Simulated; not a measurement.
# Cl8F4Mn2, PBE: a self-consistent calculation at fixed positions

Program: an electronic-structure code (development build), plane waves with its own PAW datasets. The cell is a known structure type with other elements put in, then strained and with its atoms displaced. It was generated, and needn't be a real material.

## Input

Lengths are in Å, energies in eV and positions fractional. Keys for the starting density, mixing and convergence are left out.

```yaml
crystal:
  lattice:
    - [6.679375, -0.008277, 0.009237]
    - [-0.014165, 11.441095, -0.002098]
    - [0.005145, -0.000683, 3.745446]
  atoms:
    - { symbol: Cl, position: [0.090547, 0.195526, 0.008219] }
    - { symbol: Cl, position: [0.892035, 0.817551, 0.960124] }
    - { symbol: Cl, position: [0.61402, 0.302737, 0.973961] }
    - { symbol: Cl, position: [0.375161, 0.707174, 0.001989] }
    - { symbol: F, position: [0.417919, 0.180902, 0.511334] }
    - { symbol: F, position: [0.576094, 0.826371, 0.500825] }
    - { symbol: F, position: [0.914925, 0.328233, 0.457372] }
    - { symbol: F, position: [0.071136, 0.683208, 0.471247] }
    - { symbol: Mn, position: [0.997854, 0.990705, 0.98678] }
    - { symbol: Mn, position: [0.51074, 0.500241, 0.997513] }
    - { symbol: Cl, position: [0.239633, 0.957852, 0.487251] }
    - { symbol: Cl, position: [0.759791, 0.046943, 0.482814] }
    - { symbol: Cl, position: [0.75201, 0.551767, 0.528624] }
    - { symbol: Cl, position: [0.26721, 0.46158, 0.507623] }
kpoints:
  mp_grid: { grid: [3, 2, 5], shift: [0.0, 0.0, 0.0] }
magnetization:
  spin_polarized: false
scf:
  occupations: { method: fermi_dirac, width: 0.0577 }
  lower_state_search: "off"
hamiltonian:
  pseudopotentials: { kind: paw }
  xc: pbe
basis:
  ecutwfc: 420
```

## Result

- Free energy: -19657.7336 eV per cell, -1404.1238 eV per atom (its zero depends on the PAW datasets)
- Energy extrapolated to zero smearing: -19657.6159 eV per cell
- Valence electrons: 114
- k-points at the start of the run: 16
- Spin: not polarised

Electrons near each atom are the smooth valence density's integral over a sphere (radii in Å: Cl 1.28, F 0.96, Mn 1.40). The spheres may overlap, only waves up to 11 Å⁻¹ are summed, and the values aren't ionic charges.

| Atom | Electrons |
|---|---|
| Cl 1 | 5.92 |
| Cl 2 | 6.04 |
| Cl 3 | 5.90 |
| Cl 4 | 5.88 |
| F 5 | 6.44 |
| F 6 | 6.45 |
| F 7 | 6.45 |
| F 8 | 6.46 |
| Mn 9 | 14.35 |
| Mn 10 | 14.01 |
| Cl 11 | 6.03 |
| Cl 12 | 6.03 |
| Cl 13 | 6.02 |
| Cl 14 | 6.03 |

Long-wave Fourier components of the smooth valence density, as its integral over the cell times exp(-iG·r), in electrons:

| h k l | d, Å | Re | Im |
|---|---|---|---|
| 0 1 0 | 11.441 | 1.06 | 1.19 |
| 1 0 0 | 6.679 | 1.20 | 1.61 |
| 1 -1 0 | 5.774 | 22.1 | -1.74 |
| 1 1 0 | 5.762 | 24.4 | 0.27 |
| 0 2 0 | 5.721 | 11.8 | 2.58 |
| 1 -2 0 | 4.350 | 6.98 | 0.50 |
| 1 2 0 | 4.340 | -6.55 | 2.10 |
| 0 3 0 | 3.814 | -1.21 | 2.44 |
| 0 0 1 | 3.745 | -1.21 | 0.63 |
| 0 1 -1 | 3.560 | 1.16 | -0.38 |
| 0 1 1 | 3.559 | -0.41 | 0.71 |
| 2 0 0 | 3.340 | 21.7 | 0.84 |
| 1 -3 0 | 3.315 | 33.0 | -1.42 |
| 1 3 0 | 3.308 | 30.0 | 1.73 |

This state isn't known to be the ground state.
